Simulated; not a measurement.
# Rh4Sb4, a composed functional: a self-consistent calculation at fixed positions

Program: an electronic-structure code (development build), plane waves with its own PAW datasets. The cell matches entry 9008942 of the Crystallography Open Database, at 0.993 times its volume per atom.

## Input

Lengths are in Å, energies in eV and positions fractional. Keys for the starting density, mixing and convergence are left out.

```yaml
crystal:
  lattice:
    - [6.31785215, 0.0, 0.0]
    - [0.0, 5.93776346, 0.0]
    - [0.0, 0.0, 3.86672903]
  atoms:
    - { symbol: Rh, position: [0.192, 0.01, 0.25] }
    - { symbol: Rh, position: [0.808, 0.99, 0.75] }
    - { symbol: Rh, position: [0.692, 0.49, 0.75] }
    - { symbol: Rh, position: [0.308, 0.51, 0.25] }
    - { symbol: Sb, position: [0.59, 0.195, 0.25] }
    - { symbol: Sb, position: [0.41, 0.805, 0.75] }
    - { symbol: Sb, position: [0.09, 0.305, 0.75] }
    - { symbol: Sb, position: [0.91, 0.695, 0.25] }
kpoints:
  mp_grid: { grid: [2, 2, 3], shift: [0, 0, 0] }
magnetization:
  spin_polarized: false
scf:
  occupations: { method: fermi_dirac, width: 0.0735 }
hamiltonian:
  pseudopotentials: { kind: paw }
  xc:
    exchange: pbe
    correlation: pbe
    exx: { coeff: 0.265, omega: 0.254 }
basis:
  ecutwfc: 420
```

## Result

The hybrid ran on the mesh above. Its free energy and density were then corrected to a 3×3×5 mesh, by adding the change that a PBE run showed between the two meshes.

- Free energy: -51581.0192 eV per cell, -6447.6274 eV per atom (its zero depends on the PAW datasets)
- Valence electrons: 128
- k-points at the start of the run: 8
- Spin: not polarised

Electrons near each atom are the smooth valence density's integral over a sphere (radii in Å: Rh 1.40, Sb 1.40). The spheres may overlap, only waves up to 11 Å⁻¹ are summed, and the values aren't ionic charges.

| Atom | Electrons |
|---|---|
| Rh 1 | 16.52 |
| Rh 2 | 16.52 |
| Rh 3 | 16.52 |
| Rh 4 | 16.52 |
| Sb 5 | 13.26 |
| Sb 6 | 13.26 |
| Sb 7 | 13.26 |
| Sb 8 | 13.26 |

Long-wave Fourier components of the smooth valence density, as its integral over the cell times exp(-iG·r), in electrons:

| h k l | d, Å | Re | Im |
|---|---|---|---|
| 1 1 0 | 4.327 | 6.38 | 0.00 |
| 1 -1 0 | 4.327 | 6.38 | 0.00 |
| 1 0 1 | 3.298 | -22.9 | 0.00 |
| 1 0 -1 | 3.298 | 22.9 | 0.00 |
| 2 0 0 | 3.159 | -17.9 | 0.00 |
| 0 2 0 | 2.969 | 15.4 | 0.00 |
| 1 1 1 | 2.883 | 26.2 | 0.00 |
| 1 1 -1 | 2.883 | -26.2 | 0.00 |
| 1 -1 1 | 2.883 | -26.2 | 0.00 |
| 1 -1 -1 | 2.883 | 26.2 | 0.00 |
| 2 1 0 | 2.789 | -29.9 | 0.00 |
| 2 -1 0 | 2.789 | 29.9 | 0.00 |
| 1 2 0 | 2.687 | 6.48 | 0.00 |
| 1 -2 0 | 2.687 | -6.48 | 0.00 |

This state isn't known to be the ground state.
